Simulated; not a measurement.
# O6CaBi2W, r2SCAN: a self-consistent calculation at fixed positions

Program: an electronic-structure code (development build), plane waves with its own PAW datasets. The cell is a known structure type with other elements put in, at an estimated volume. It was generated, and needn't be a real material.

## Input

Lengths are in Å, energies in eV and positions fractional. Keys for the starting density, mixing and convergence are left out.

```yaml
crystal:
  lattice:
    - [0.0, 5.78605329, 0.0]
    - [5.78605329, 0.0, 0.0]
    - [2.89302664, 2.89302664, -4.09658481]
  atoms:
    - { symbol: O, position: [0.275, 0.211, 0.0] }
    - { symbol: O, position: [0.211, 0.725, 0.0] }
    - { symbol: O, position: [0.725, 0.789, 0.0] }
    - { symbol: O, position: [0.789, 0.275, 0.0] }
    - { symbol: Ca, position: [0.5, 0.5, 0.0] }
    - { symbol: Bi, position: [0.75, 0.25, 0.5] }
    - { symbol: Bi, position: [0.25, 0.75, 0.5] }
    - { symbol: W, position: [0.0, 0.0, 0.0] }
    - { symbol: O, position: [0.223, 0.223, 0.554] }
    - { symbol: O, position: [0.777, 0.777, 0.446] }
kpoints:
  mp_grid: { grid: [4, 4, 5], shift: [0.5, 0.5, 0.0] }
magnetization:
  spin_polarized: false
scf:
  occupations: { method: fermi_dirac }
  lower_state_search: "off"
hamiltonian:
  pseudopotentials: { kind: paw }
  xc: r2scan
basis:
  ecutwfc: 500
```

## Result

- Free energy: -40453.2802 eV per cell, -4045.3280 eV per atom (its zero depends on the PAW datasets)
- Energy extrapolated to zero smearing: -40453.1926 eV per cell
- Valence electrons: 90
- k-points at the start of the run: 40
- Spin: not polarised

Electrons near each atom are the smooth valence density's integral over a sphere (radii in Å: O 0.95, Ca 1.40, Bi 1.40, W 1.40). The spheres may overlap, only waves up to 11 Å⁻¹ are summed, and the values aren't ionic charges.

| Atom | Electrons |
|---|---|
| O 1 | 5.70 |
| O 2 | 5.70 |
| O 3 | 5.70 |
| O 4 | 5.70 |
| Ca 5 | 9.13 |
| Bi 6 | 12.45 |
| Bi 7 | 12.45 |
| W 8 | 13.46 |
| O 9 | 5.79 |
| O 10 | 5.79 |

Long-wave Fourier components of the smooth valence density, as its integral over the cell times exp(-iG·r), in electrons:

| h k l | d, Å | Re | Im |
|---|---|---|---|
| 0 1 0 | 4.726 | 5.34 | 0.00 |
| 0 1 1 | 4.726 | 5.34 | 0.00 |
| 1 0 0 | 4.726 | 5.34 | 0.00 |
| 1 0 1 | 4.726 | 5.34 | 0.00 |
| 0 0 1 | 4.097 | 7.25 | 0.00 |
| 1 1 1 | 4.091 | 5.86 | 0.00 |
| 1 -1 0 | 4.091 | 5.86 | 0.00 |
| 1 1 0 | 2.895 | 18.4 | 0.00 |
| 1 1 2 | 2.895 | 18.4 | 0.00 |
| 1 -1 1 | 2.895 | 18.4 | 0.00 |
| 1 -1 -1 | 2.895 | 18.4 | 0.00 |
| 0 2 1 | 2.893 | 20.0 | 0.00 |
| 2 0 1 | 2.893 | 20.0 | 0.00 |
| 0 1 -1 | 2.470 | -2.30 | 0.00 |

This state isn't known to be the ground state.
